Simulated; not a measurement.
# MnInNi2, PBE: a self-consistent calculation at fixed positions

Program: an electronic-structure code (development build), plane waves with its own PAW datasets. The cell is strained, with displaced atoms. It was generated, and needn't be a real material.

## Input

Lengths are in Å, energies in eV and positions fractional. Keys for the starting density, mixing and convergence are left out.

```yaml
crystal:
  lattice:
    - [0.00471, 2.984053, 3.010263]
    - [2.990102, 0.000394, 3.014579]
    - [2.991114, 2.98938, -0.000617]
  atoms:
    - { symbol: Mn, position: [0.488782, 0.504525, 0.521998] }
    - { symbol: In, position: [0.034301, 0.908668, 0.993002] }
    - { symbol: Ni, position: [0.2637, 0.253993, 0.293653] }
    - { symbol: Ni, position: [0.776108, 0.714984, 0.765416] }
kpoints:
  mp_grid: { grid: [5, 5, 5], shift: [0.5, 0.0, 0.0] }
magnetization:
  spin_polarized: false
scf:
  occupations: { method: fermi_dirac }
  lower_state_search: "off"
hamiltonian:
  pseudopotentials: { kind: paw }
  xc: pbe
basis:
  ecutwfc: 420
```

## Result

- Free energy: -21174.3426 eV per cell, -5293.5856 eV per atom (its zero depends on the PAW datasets)
- Energy extrapolated to zero smearing: -21174.1916 eV per cell
- Valence electrons: 64
- k-points at the start of the run: 63
- Spin: not polarised

Electrons near each atom are the smooth valence density's integral over a sphere (radii in Å: Mn 1.40, In 1.40, Ni 1.38). The spheres may overlap, only waves up to 11 Å⁻¹ are summed, and the values aren't ionic charges.

| Atom | Electrons |
|---|---|
| Mn 1 | 14.59 |
| In 2 | 11.95 |
| Ni 3 | 17.92 |
| Ni 4 | 17.86 |

Long-wave Fourier components of the smooth valence density, as its integral over the cell times exp(-iG·r), in electrons:

| h k l | d, Å | Re | Im |
|---|---|---|---|
| 0 0 1 | 3.462 | -5.22 | 2.41 |
| 1 1 1 | 3.461 | 1.44 | 3.37 |
| 0 1 0 | 3.460 | -7.69 | 4.60 |
| 1 0 0 | 3.454 | -1.83 | -2.77 |
| 1 1 0 | 3.013 | -9.69 | 3.88 |
| 0 1 1 | 2.988 | -10.1 | 5.00 |
| 1 0 1 | 2.986 | -8.10 | 6.35 |
| 1 2 1 | 2.123 | 31.5 | 0.81 |
| 0 1 -1 | 2.123 | 33.3 | 9.57 |
| 1 0 -1 | 2.120 | 34.4 | 1.65 |
| 2 1 1 | 2.119 | 33.4 | -6.47 |
| 1 1 2 | 2.114 | 31.7 | -7.86 |
| 1 -1 0 | 2.110 | 32.4 | -7.57 |
| 1 2 0 | 1.815 | -0.37 | 3.44 |

This state isn't known to be the ground state.
